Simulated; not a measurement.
# Sb2Be2Na2, a composed functional: a self-consistent calculation at fixed positions

Program: an electronic-structure code (development build), plane waves with its own PAW datasets. The cell matches entry 7221254 of the Crystallography Open Database, at 1.004 times its volume per atom.

## Input

Lengths are in Å, energies in eV and positions fractional. Keys for the starting density, mixing and convergence are left out.

```yaml
crystal:
  lattice:
    - [4.149357, 0.0, 0.0]
    - [-2.074678, 3.593449, 0.0]
    - [0.0, 0.0, 9.332047]
  atoms:
    - { symbol: Sb, position: [0.3333, 0.6667, 0.25] }
    - { symbol: Sb, position: [0.6666, 0.3333, 0.75] }
    - { symbol: Be, position: [0.3333, 0.6667, 0.75] }
    - { symbol: Be, position: [0.6666, 0.3333, 0.25] }
    - { symbol: Na, position: [0.0, 0.0, 0.0] }
    - { symbol: Na, position: [0.0, 0.0, 0.5] }
kpoints:
  mp_grid: { grid: [5, 5, 2], shift: [0.0, 0.0, 0.0] }
magnetization:
  spin_polarized: false
scf:
  occupations: { method: fermi_dirac, width: 0.0739 }
  lower_state_search: "off"
hamiltonian:
  pseudopotentials: { kind: paw }
  xc: { exchange: r2scan, correlation: pbe }
basis:
  ecutwfc: 500
```

## Result

- Free energy: -16163.5781 eV per cell, -2693.9297 eV per atom (its zero depends on the PAW datasets)
- Energy extrapolated to zero smearing: -16163.5781 eV per cell
- Valence electrons: 52
- k-points at the start of the run: 18
- Spin: not polarised

Electrons near each atom are the smooth valence density's integral over a sphere (radii in Å: Sb 1.40, Be 1.31, Na 1.40). The spheres may overlap, only waves up to 11 Å⁻¹ are summed, and the values aren't ionic charges.

| Atom | Electrons |
|---|---|
| Sb 1 | 13.33 |
| Sb 2 | 13.33 |
| Be 3 | 1.83 |
| Be 4 | 1.83 |
| Na 5 | 8.20 |
| Na 6 | 8.20 |

Long-wave Fourier components of the smooth valence density, as its integral over the cell times exp(-iG·r), in electrons:

| h k l | d, Å | Re | Im |
|---|---|---|---|
| 0 0 2 | 4.666 | -10.8 | 0.00 |
| 0 1 0 | 3.593 | 3.12 | 0.00 |
| 1 0 0 | 3.593 | 3.11 | 0.00 |
| 1 -1 0 | 3.593 | 3.11 | 0.00 |
| 0 1 1 | 3.353 | 15.7 | 0.00 |
| 0 1 -1 | 3.353 | -15.7 | 0.00 |
| 1 0 1 | 3.353 | -15.7 | 0.00 |
| 1 0 -1 | 3.353 | 15.7 | 0.00 |
| 1 -1 1 | 3.353 | 15.7 | 0.00 |
| 1 -1 -1 | 3.353 | -15.7 | 0.00 |
| 0 1 2 | 2.847 | 22.0 | 0.00 |
| 0 1 -2 | 2.847 | 22.0 | 0.00 |
| 1 0 2 | 2.847 | 22.0 | 0.00 |
| 1 0 -2 | 2.847 | 22.0 | 0.00 |

This state isn't known to be the ground state.
